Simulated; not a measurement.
# AuCl, RPBE: a self-consistent calculation at fixed positions

Program: an electronic-structure code (development build), plane waves with its own PAW datasets. The cell is a known structure type with other elements put in, then strained and with its atoms displaced. It was generated, and needn't be a real material.

## Input

Lengths are in Å, energies in eV and positions fractional. Keys for the starting density, mixing and convergence are left out.

```yaml
crystal:
  lattice:
    - [-0.000442, 2.729205, 2.694369]
    - [2.683881, 0.028225, 2.665702]
    - [2.725953, 2.74261, -0.013847]
  atoms:
    - { symbol: Au, position: [0.012901, 0.933543, 0.002815] }
    - { symbol: Cl, position: [0.398777, 0.483401, 0.556719] }
kpoints:
  mp_grid: { grid: [6, 6, 6], shift: [0.0, 0.5, 0.0] }
magnetization:
  spin_polarized: false
scf:
  occupations: { method: fermi_dirac, width: 0.0305 }
  lower_state_search: "off"
hamiltonian:
  pseudopotentials: { kind: paw }
  xc: rpbe
basis:
  ecutwfc: 420
```

## Result

- Free energy: -14245.9865 eV per cell, -7122.9933 eV per atom (its zero depends on the PAW datasets)
- Energy extrapolated to zero smearing: -14245.9859 eV per cell
- Valence electrons: 26
- k-points at the start of the run: 108
- Spin: not polarised

Electrons near each atom are the smooth valence density's integral over a sphere (radii in Å: Au 1.40, Cl 1.28). The spheres may overlap, only waves up to 11 Å⁻¹ are summed, and the values aren't ionic charges.

| Atom | Electrons |
|---|---|
| Au 1 | 17.77 |
| Cl 2 | 6.29 |

Long-wave Fourier components of the smooth valence density, as the integral over the cell of the density times exp(-iG·r), in electrons:

| h k l | d, Å | Re | Im |
|---|---|---|---|
| 0 0 1 | 3.150 | 8.77 | 1.08 |
| 1 0 0 | 3.129 | 9.19 | -3.16 |
| 1 1 1 | 3.128 | 8.16 | 2.45 |
| 0 1 0 | 3.085 | 7.42 | 4.51 |
| 1 0 1 | 2.721 | 13.5 | -0.25 |
| 0 1 1 | 2.705 | 12.7 | 3.46 |
| 1 1 0 | 2.687 | 12.2 | 5.45 |
| 1 1 2 | 1.933 | 7.68 | 2.04 |
| 1 0 -1 | 1.921 | 7.31 | 0.56 |
| 2 1 1 | 1.917 | 7.07 | 2.56 |
| 0 1 -1 | 1.907 | 7.00 | 3.29 |
| 1 -1 0 | 1.904 | 6.74 | -2.57 |
| 1 2 1 | 1.891 | 5.80 | 4.89 |
| 2 1 2 | 1.645 | 4.30 | 0.73 |

This state isn't known to be the ground state.
